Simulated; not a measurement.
# RbScS2, r2SCAN: a self-consistent calculation at fixed positions

Program: an electronic-structure code (development build), plane waves with its own PAW datasets. The cell is a crystal's, with a point defect. It was generated, and needn't be a real material.

## Input

Lengths are in Å, energies in eV and positions fractional. Keys for the starting density, mixing and convergence are left out.

```yaml
crystal:
  lattice:
    - [3.932755, 0.043711, -0.047802]
    - [-1.928523, 3.384355, 0.006969]
    - [-0.116054, -2.307949, 7.458618]
  atoms:
    - { symbol: Rb, position: [0.98629, 0.977462, 0.016022] }
    - { symbol: Sc, position: [0.612177, 0.038767, 0.520717] }
    - { symbol: S, position: [0.253242, 0.47239, 0.666948] }
    - { symbol: S, position: [0.78501, 0.505927, 0.272088] }
kpoints:
  mp_grid: { grid: [5, 6, 3], shift: [0.5, 0.5, 0.5] }
magnetization:
  spin_polarized: false
scf:
  occupations: { method: fermi_dirac }
  lower_state_search: "off"
hamiltonian:
  pseudopotentials: { kind: paw }
  xc: r2scan
basis:
  ecutwfc: 500
```

## Result

- Free energy: -7237.1201 eV per cell, -1809.2800 eV per atom (its zero depends on the PAW datasets)
- Energy extrapolated to zero smearing: -7237.1200 eV per cell
- Valence electrons: 32
- k-points at the start of the run: 45
- Spin: not polarised

Electrons near each atom are the smooth valence density's integral over a sphere (radii in Å: Rb 1.40, Sc 1.40, S 1.32). The spheres may overlap, only waves up to 11 Å⁻¹ are summed, and the values aren't ionic charges.

| Atom | Electrons |
|---|---|
| Rb 1 | 7.54 |
| Sc 2 | 9.46 |
| S 3 | 5.50 |
| S 4 | 5.33 |

Long-wave Fourier components of the smooth valence density, as its integral over the cell times exp(-iG·r), in electrons:

| h k l | d, Å | Re | Im |
|---|---|---|---|
| 0 0 1 | 7.445 | -5.41 | -0.30 |
| 0 0 2 | 3.723 | 6.79 | -5.04 |
| 1 0 0 | 3.385 | 0.30 | 4.75 |
| 0 1 -1 | 3.371 | -0.64 | 1.76 |
| 1 -1 0 | 3.343 | -1.26 | 2.76 |
| 1 0 -1 | 3.310 | 4.38 | -0.95 |
| 0 1 0 | 3.249 | 4.90 | -1.37 |
| 1 -1 1 | 3.215 | 4.25 | -4.43 |
| 0 1 -2 | 2.920 | 14.1 | 0.05 |
| 1 -1 -1 | 2.908 | 14.3 | -3.64 |
| 1 0 1 | 2.894 | 12.6 | -4.12 |
| 1 0 -2 | 2.759 | 0.48 | 2.41 |
| 0 1 1 | 2.696 | 0.08 | 2.73 |
| 1 -1 2 | 2.671 | 1.75 | 3.40 |

This state isn't known to be the ground state.
